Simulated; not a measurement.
# Fe2O6La2, PBE +U: a self-consistent calculation at fixed positions

Program: an electronic-structure code (development build), plane waves with its own PAW datasets. The cell is a known structure type with other elements put in, at an estimated volume. It was generated, and needn't be a real material.

## Input

Lengths are in Å, energies in eV and positions fractional. Keys for the starting density, mixing and convergence are left out.

```yaml
crystal:
  lattice:
    - [0.0, 4.0277465, 4.0277465]
    - [4.0277465, 0.0, 4.0277465]
    - [4.0277465, 4.0277465, 0.0]
  atoms:
    - { symbol: Fe, position: [0.0, 0.0, 0.0], spin: 5.0 }
    - { symbol: Fe, position: [0.5, 0.5, 0.5], spin: 5.0 }
    - { symbol: O, position: [0.75, 0.25, 0.25] }
    - { symbol: O, position: [0.25, 0.75, 0.75] }
    - { symbol: O, position: [0.25, 0.75, 0.25] }
    - { symbol: O, position: [0.75, 0.25, 0.75] }
    - { symbol: O, position: [0.25, 0.25, 0.75] }
    - { symbol: O, position: [0.75, 0.75, 0.25] }
    - { symbol: La, position: [0.25, 0.25, 0.25] }
    - { symbol: La, position: [0.75, 0.75, 0.75] }
kpoints:
  mp_grid: { grid: [4, 4, 4], shift: [0.0, 0.0, 0.0] }
magnetization:
  spin_polarized: true
scf:
  occupations: { method: fermi_dirac }
hamiltonian:
  pseudopotentials: { kind: paw }
  xc: pbe
  hubbard:
    projectors: all-electron-ortho-atomic
    sites: [{ species: Fe, l: d, u_eff: 4.36 }]
basis:
  ecutwfc: 420
```

## Result

- Free energy: -24870.3194 eV per cell, -2487.0319 eV per atom (its zero depends on the PAW datasets)
- Energy extrapolated to zero smearing: -24870.3194 eV per cell
- Valence electrons: 90
- k-points at the start of the run: 36 (the crystal's symmetry wasn't imposed)
- Spin: collinear
- Total spin moment of the cell: about 0.0 μB

Electrons near each atom are the smooth valence density's integral over a sphere (radii in Å: Fe 1.40, O 0.95, La 1.40). The spheres may overlap, only waves up to 11 Å⁻¹ are summed, and the values aren't ionic charges. The spin moments are the program's own, from other spheres that don't overlap.

| Atom | Electrons | Spin moment, μB |
|---|---|---|
| Fe 1 | 15.86 | -3.85 |
| Fe 2 | 15.86 | 3.85 |
| O 3 | 5.67 | 0.00 |
| O 4 | 5.67 | 0.00 |
| O 5 | 5.67 | 0.00 |
| O 6 | 5.67 | 0.00 |
| O 7 | 5.67 | 0.00 |
| O 8 | 5.67 | 0.00 |
| La 9 | 7.99 | 0.00 |
| La 10 | 7.99 | 0.00 |

Long-wave Fourier components of the smooth valence density, as the integral over the cell of the density times exp(-iG·r), in electrons:

| h k l | d, Å | Re | Im |
|---|---|---|---|
| 0 1 1 | 4.028 | 24.2 | 0.00 |
| 1 0 1 | 4.028 | 24.2 | 0.00 |
| 1 1 0 | 4.028 | 24.2 | 0.00 |
| 0 1 -1 | 2.848 | 20.2 | 0.00 |
| 1 0 -1 | 2.848 | 20.2 | 0.00 |
| 1 1 2 | 2.848 | 20.2 | 0.00 |
| 1 -1 0 | 2.848 | 20.2 | 0.00 |
| 1 2 1 | 2.848 | 20.2 | 0.00 |
| 2 1 1 | 2.848 | 20.2 | 0.00 |
| 0 0 2 | 2.325 | -7.63 | 0.00 |
| 0 2 0 | 2.325 | -7.63 | 0.00 |
| 2 0 0 | 2.325 | -7.63 | 0.00 |
| 2 2 2 | 2.325 | -7.63 | 0.00 |
| 0 2 2 | 2.014 | 37.9 | 0.00 |

This state isn't known to be the ground state.
